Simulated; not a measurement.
# Ta2O5, r2SCAN with spin-orbit coupling: a self-consistent calculation at fixed positions

Program: an electronic-structure code (development build), plane waves with its own PAW datasets. The cell is strained, with displaced atoms. It was generated, and needn't be a real material.

## Input

Lengths are in Å, energies in eV and positions fractional. Keys for the starting density, mixing and convergence are left out.

```yaml
crystal:
  lattice:
    - [2.58212862, 2.33160707, 0.06437475]
    - [2.58530173, -2.33513543, 0.09159463]
    - [1.64202727, 0.03097549, -5.54784695]
  atoms:
    - { symbol: Ta, position: [0.20431203, 0.22732768, 0.74559792] }
    - { symbol: Ta, position: [0.7938683, 0.77949351, 0.26896682] }
    - { symbol: O, position: [0.33609764, 0.03555931, 0.07433859] }
    - { symbol: O, position: [0.9958403, 0.62673951, 0.92415971] }
    - { symbol: O, position: [0.77605444, 0.42291558, 0.69579381] }
    - { symbol: O, position: [0.5770267, 0.23603173, 0.33218079] }
    - { symbol: O, position: [0.21626644, 0.80548364, 0.4964769] }
kpoints:
  mp_grid: { grid: [5, 5, 3], shift: [0.0, 0.0, 0.0] }
magnetization:
  noncollinear: true
  spin_orbit: true
scf:
  occupations: { method: fermi_dirac, width: 0.1394 }
hamiltonian:
  pseudopotentials: { kind: paw_fr }
  xc: r2scan
basis:
  ecutwfc: 500
```

## Result

- Free energy: -22684.1545 eV per cell, -3240.5935 eV per atom (its zero depends on the PAW datasets)
- Energy extrapolated to zero smearing: -22684.1499 eV per cell
- Valence electrons: 56
- k-points at the start of the run: 38
- Spin: spinor wavefunctions, with every site's spin moment under 0.01 μB

Electrons near each atom are the smooth valence density's integral over a sphere (radii in Å: Ta 1.40, O 0.95). The spheres may overlap, only waves up to 11 Å⁻¹ are summed, and the values aren't ionic charges.

| Atom | Electrons |
|---|---|
| Ta 1 | 12.54 |
| Ta 2 | 11.77 |
| O 3 | 5.83 |
| O 4 | 5.90 |
| O 5 | 6.13 |
| O 6 | 5.98 |
| O 7 | 5.85 |

Long-wave Fourier components of the smooth valence density, as its integral over the cell times exp(-iG·r), in electrons:

| h k l | d, Å | Re | Im |
|---|---|---|---|
| 0 0 1 | 5.595 | -1.65 | 0.41 |
| 0 1 0 | 3.419 | 1.50 | -0.23 |
| 1 0 0 | 3.404 | 3.93 | -1.79 |
| 1 0 1 | 3.176 | 11.1 | 5.48 |
| 0 1 1 | 3.160 | 9.97 | -8.01 |
| 0 0 2 | 2.797 | -7.79 | 2.30 |
| 0 1 -1 | 2.723 | -7.29 | 7.55 |
| 1 0 -1 | 2.698 | -4.66 | -8.83 |
| 1 1 1 | 2.535 | -0.93 | -0.80 |
| 1 1 0 | 2.500 | -8.01 | -0.63 |
| 1 0 2 | 2.384 | -2.68 | -7.80 |
| 0 1 2 | 2.366 | 0.46 | 5.76 |
| 1 -1 0 | 2.333 | -1.94 | -14.0 |
| 1 -1 1 | 2.162 | -0.33 | -1.90 |

This state isn't known to be the ground state.
